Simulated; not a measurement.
# PdSb2, PBE: a self-consistent calculation at fixed positions

Program: an electronic-structure code (development build), plane waves with its own PAW datasets. The cell is a known structure type with other elements put in, then strained and with its atoms displaced. It was generated, and needn't be a real material.

## Input

Lengths are in Å, energies in eV and positions fractional. Keys for the starting density, mixing and convergence are left out.

```yaml
crystal:
  lattice:
    - [-0.060815, 3.315568, 3.2882]
    - [3.195882, -0.062846, 3.290231]
    - [3.217163, 3.338879, -0.084127]
  atoms:
    - { symbol: Pd, position: [0.000759, 0.98838, 0.989862] }
    - { symbol: Sb, position: [0.255775, 0.235025, 0.250276] }
    - { symbol: Sb, position: [0.738586, 0.741864, 0.760389] }
kpoints:
  mp_grid: { grid: [5, 5, 5], shift: [0.5, 0.5, 0.5] }
magnetization:
  spin_polarized: false
scf:
  occupations: { method: methfessel_paxton, width: 0.0498 }
  lower_state_search: "off"
hamiltonian:
  pseudopotentials: { kind: paw }
  xc: pbe
basis:
  ecutwfc: 420
```

## Result

- Free energy: -19942.5884 eV per cell, -6647.5295 eV per atom (its zero depends on the PAW datasets)
- Energy extrapolated to zero smearing: -19942.5883 eV per cell
- Valence electrons: 48
- k-points at the start of the run: 63
- Spin: not polarised

Electrons near each atom are the smooth valence density's integral over a sphere (radii in Å: Pd 1.40, Sb 1.40). The spheres may overlap, only waves up to 11 Å⁻¹ are summed, and the values aren't ionic charges.

| Atom | Electrons |
|---|---|
| Pd 1 | 17.33 |
| Sb 2 | 13.03 |
| Sb 3 | 13.03 |

Long-wave Fourier components of the smooth valence density, as its integral over the cell times exp(-iG·r), in electrons:

| h k l | d, Å | Re | Im |
|---|---|---|---|
| 0 0 1 | 3.868 | 14.4 | 0.85 |
| 1 0 0 | 3.834 | 12.5 | -0.08 |
| 0 1 0 | 3.834 | 14.1 | 1.03 |
| 1 1 1 | 3.740 | 13.4 | 1.78 |
| 1 0 1 | 3.358 | -6.65 | 1.05 |
| 1 1 0 | 3.330 | -6.53 | -0.87 |
| 0 1 1 | 3.236 | -6.52 | 0.95 |
| 0 1 -1 | 2.396 | 23.6 | 1.60 |
| 1 0 -1 | 2.350 | 23.1 | 0.08 |
| 1 -1 0 | 2.345 | 23.0 | -1.48 |
| 2 1 1 | 2.334 | 22.9 | 2.19 |
| 1 1 2 | 2.316 | 22.6 | 2.08 |
| 1 2 1 | 2.292 | 22.2 | 3.57 |
| 1 -1 1 | 2.033 | 6.97 | -0.05 |

This state isn't known to be the ground state.
